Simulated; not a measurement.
# Mo, r2SCAN: a self-consistent calculation at fixed positions

Program: an electronic-structure code (development build), plane waves with its own PAW datasets. The system is an isolated atom, molecule or cluster in a periodic box.

## Input

Lengths are in Å, energies in eV and positions fractional. Keys for the starting density, mixing and convergence are left out.

```yaml
crystal:
  lattice:
    - [8.54598, 0.0, 0.0]
    - [0.0, 9.115244, 0.0]
    - [0.0, 0.0, 9.175604]
  atoms:
    - { symbol: Mo, position: [0.573704, 0.490339, 0.564076] }
kpoints:
  mp_grid: { grid: [1, 1, 1], shift: [0.0, 0.0, 0.0] }
magnetization:
  spin_polarized: false
scf:
  occupations: { method: fermi_dirac }
  lower_state_search: "off"
hamiltonian:
  pseudopotentials: { kind: paw }
  xc: r2scan
basis:
  ecutwfc: 500
```

## Result

- Free energy: -4956.5761 eV per cell, -4956.5761 eV per atom (its zero depends on the PAW datasets)
- Energy extrapolated to zero smearing: -4956.1659 eV per cell
- Valence electrons: 14
- k-points at the start of the run: 1
- Spin: not polarised

Electrons near each atom are the smooth valence density's integral over a sphere (radii in Å: Mo 1.40). The spheres may overlap, only waves up to 11 Å⁻¹ are summed, and the values aren't ionic charges.

| Atom | Electrons |
|---|---|
| Mo 1 | 12.06 |

Long-wave Fourier components of the smooth valence density, as its integral over the cell times exp(-iG·r), in electrons:

| h k l | d, Å | Re | Im |
|---|---|---|---|
| 0 0 1 | 9.176 | -11.9 | 5.06 |
| 0 1 0 | 9.115 | -12.9 | -0.78 |
| 1 0 0 | 8.546 | -11.4 | 5.69 |
| 0 1 1 | 6.467 | 11.3 | -4.01 |
| 0 1 -1 | 6.467 | 10.7 | 5.35 |
| 1 0 1 | 6.254 | 7.66 | -9.00 |
| 1 0 -1 | 6.254 | 11.8 | -0.71 |
| 1 1 0 | 6.234 | 10.9 | -4.63 |
| 1 -1 0 | 6.234 | 10.2 | -5.91 |
| 1 1 1 | 5.157 | -7.65 | 7.96 |
| 1 1 -1 | 5.157 | -11.0 | 0.00 |
| 1 -1 1 | 5.157 | -6.63 | 8.82 |
| 1 -1 -1 | 5.157 | -11.0 | 1.33 |
| 0 0 2 | 4.588 | 7.26 | -7.55 |

A later search on this cell and these settings reached a state 419 meV per atom lower, so the state above isn't the ground state.
